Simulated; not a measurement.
# N6KVCs2, PBE: a self-consistent calculation at fixed positions

Program: an electronic-structure code (development build), plane waves with its own PAW datasets. The cell is a known structure type with other elements put in, at an estimated volume. It was generated, and needn't be a real material.

## Input

Lengths are in Å, energies in eV and positions fractional. Keys for the starting density, mixing and convergence are left out.

```yaml
crystal:
  lattice:
    - [0.0, 4.371264, 4.371264]
    - [4.371264, 0.0, 4.371264]
    - [4.371264, 4.371264, 0.0]
  atoms:
    - { symbol: "N", position: [0.785, 0.215, 0.215] }
    - { symbol: "N", position: [0.215, 0.785, 0.215] }
    - { symbol: "N", position: [0.215, 0.785, 0.785] }
    - { symbol: "N", position: [0.785, 0.215, 0.785] }
    - { symbol: "N", position: [0.215, 0.215, 0.785] }
    - { symbol: "N", position: [0.785, 0.785, 0.215] }
    - { symbol: K, position: [0.5, 0.5, 0.5] }
    - { symbol: V, position: [0.0, 0.0, 0.0] }
    - { symbol: Cs, position: [0.25, 0.25, 0.25] }
    - { symbol: Cs, position: [0.75, 0.75, 0.75] }
kpoints:
  mp_grid: { grid: [4, 4, 4], shift: [0.0, 0.0, 0.0] }
magnetization:
  spin_polarized: false
scf:
  occupations: { method: fermi_dirac }
  lower_state_search: "off"
hamiltonian:
  pseudopotentials: { kind: paw }
  xc: pbe
basis:
  ecutwfc: 420
```

## Result

- Free energy: -18082.5265 eV per cell, -1808.2526 eV per atom (its zero depends on the PAW datasets)
- Energy extrapolated to zero smearing: -18082.3775 eV per cell
- Valence electrons: 70
- k-points at the start of the run: 8
- Spin: not polarised

Electrons near each atom are the smooth valence density's integral over a sphere (radii in Å: N 1.02, K 1.40, V 1.40, Cs 1.40). The spheres may overlap, only waves up to 11 Å⁻¹ are summed, and the values aren't ionic charges.

| Atom | Electrons |
|---|---|
| N 1 | 4.49 |
| N 2 | 4.49 |
| N 3 | 4.49 |
| N 4 | 4.49 |
| N 5 | 4.49 |
| N 6 | 4.49 |
| K 7 | 8.08 |
| V 8 | 14.15 |
| Cs 9 | 6.72 |
| Cs 10 | 6.72 |

Long-wave Fourier components of the smooth valence density, as its integral over the cell times exp(-iG·r), in electrons:

| h k l | d, Å | Re | Im |
|---|---|---|---|
| 0 0 1 | 5.048 | 9.38 | 0.00 |
| 0 1 0 | 5.048 | 9.38 | 0.00 |
| 1 0 0 | 5.048 | 9.38 | 0.00 |
| 1 1 1 | 5.048 | 9.38 | 0.00 |
| 0 1 1 | 4.371 | 15.5 | 0.00 |
| 1 0 1 | 4.371 | 15.5 | 0.00 |
| 1 1 0 | 4.371 | 15.5 | 0.00 |
| 1 2 1 | 3.091 | 14.5 | 0.00 |
| 2 1 1 | 3.091 | 14.5 | 0.00 |
| 0 1 -1 | 3.091 | 14.5 | 0.00 |
| 1 0 -1 | 3.091 | 14.5 | 0.00 |
| 1 1 2 | 3.091 | 14.5 | 0.00 |
| 1 -1 0 | 3.091 | 14.5 | 0.00 |
| 1 1 -1 | 2.636 | 1.94 | 0.00 |

This state isn't known to be the ground state.
